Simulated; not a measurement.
# I16Au4Li4Br, a composed functional: a self-consistent calculation at fixed positions

Program: an electronic-structure code (development build), plane waves with its own PAW datasets. The cell is a crystal's, with a point defect. It was generated, and needn't be a real material.

## Input

Lengths are in Å, energies in eV and positions fractional. Keys for the starting density, mixing and convergence are left out.

```yaml
crystal:
  lattice:
    - [11.242154, 0.005111, 5.965223]
    - [0.001908, 8.5549, 0.003731]
    - [-3.657448, 0.001787, 5.967866]
  atoms:
    - { symbol: I, position: [0.126873, 0.522031, 0.306159] }
    - { symbol: I, position: [0.13274, 0.986733, 0.297246] }
    - { symbol: I, position: [0.403078, 0.245878, 0.179083] }
    - { symbol: I, position: [0.391071, 0.74109, 0.209753] }
    - { symbol: I, position: [0.881512, 0.018501, 0.734034] }
    - { symbol: I, position: [0.89778, 0.481046, 0.678515] }
    - { symbol: I, position: [0.615102, 0.259789, 0.811938] }
    - { symbol: I, position: [0.600338, 0.755507, 0.8089] }
    - { symbol: Au, position: [0.986852, 0.003898, 0.008439] }
    - { symbol: Au, position: [0.989336, 0.502814, 0.006748] }
    - { symbol: Au, position: [0.509791, 0.260457, 0.486284] }
    - { symbol: Au, position: [0.48758, 0.737585, 0.486227] }
    - { symbol: I, position: [0.149538, 0.179433, 0.863335] }
    - { symbol: I, position: [0.159006, 0.684253, 0.826433] }
    - { symbol: I, position: [0.350924, 0.396677, 0.678741] }
    - { symbol: I, position: [0.351653, 0.908808, 0.655903] }
    - { symbol: I, position: [0.877754, 0.348399, 0.154062] }
    - { symbol: I, position: [0.873123, 0.819244, 0.15969] }
    - { symbol: I, position: [0.646311, 0.088378, 0.341727] }
    - { symbol: I, position: [0.633123, 0.590148, 0.342005] }
    - { symbol: Li, position: [0.003021, 0.26305, 0.496699] }
    - { symbol: Li, position: [0.003132, 0.746939, 0.509934] }
    - { symbol: Li, position: [0.509086, 0.979879, 0.011544] }
    - { symbol: Li, position: [0.494392, 0.486781, 0.983294] }
    - { symbol: Br, position: [0.320123, 0.000394, 0.995078] }
kpoints:
  mp_grid: { grid: [2, 2, 3], shift: [0.5, 0.5, 0.5] }
magnetization:
  spin_polarized: false
scf:
  occupations: { method: fermi_dirac, width: 0.1388 }
  lower_state_search: "off"
hamiltonian:
  pseudopotentials: { kind: paw }
  xc: { exchange: r2scan, correlation: pbesol }
total_charge: 1
basis:
  ecutwfc: 500
```

## Result

- Free energy: -176945.1286 eV per cell, -7077.8051 eV per atom (its zero depends on the PAW datasets)
- Energy extrapolated to zero smearing: -176944.9454 eV per cell
- Valence electrons: 366
- k-points at the start of the run: 6
- Spin: not polarised

Electrons near each atom are the smooth valence density's integral over a sphere (radii in Å: I 1.40, Au 1.40, Li 1.40, Br 1.40). The spheres may overlap, only waves up to 11 Å⁻¹ are summed, and the values aren't ionic charges.

| Atom | Electrons |
|---|---|
| I 1 | 15.11 |
| I 2 | 15.13 |
| I 3 | 15.24 |
| I 4 | 15.43 |
| I 5 | 15.35 |
| I 6 | 15.18 |
| I 7 | 15.15 |
| I 8 | 15.17 |
| Au 9 | 18.22 |
| Au 10 | 18.17 |
| Au 11 | 18.01 |
| Au 12 | 18.33 |
| I 13 | 15.07 |
| I 14 | 15.06 |
| I 15 | 15.07 |
| I 16 | 15.14 |
| I 17 | 15.38 |
| I 18 | 15.19 |
| I 19 | 15.13 |
| I 20 | 15.15 |
| Li 21 | 2.46 |
| Li 22 | 2.43 |
| Li 23 | 2.71 |
| Li 24 | 2.56 |
| Br 25 | 6.30 |

Long-wave Fourier components of the smooth valence density, as its integral over the cell times exp(-iG·r), in electrons:

| h k l | d, Å | Re | Im |
|---|---|---|---|
| 1 0 0 | 12.702 | -5.44 | -10.8 |
| 0 1 0 | 8.555 | 1.23 | 0.56 |
| 1 1 0 | 7.098 | 5.97 | -5.99 |
| 1 -1 0 | 7.093 | -9.98 | -4.72 |
| 0 0 1 | 6.986 | 11.8 | -3.76 |
| 2 0 0 | 6.351 | 66.2 | 9.54 |
| 1 0 -1 | 6.288 | 60.0 | -2.81 |
| 1 0 1 | 5.967 | 69.0 | -0.89 |
| 0 1 1 | 5.412 | 18.8 | -3.84 |
| 0 1 -1 | 5.410 | 3.44 | -7.25 |
| 2 1 0 | 5.101 | -10.9 | 1.40 |
| 2 -1 0 | 5.097 | -11.9 | 3.40 |
| 1 -1 -1 | 5.067 | 14.3 | -4.01 |
| 1 1 -1 | 5.066 | -6.77 | -3.82 |

This state isn't known to be the ground state.
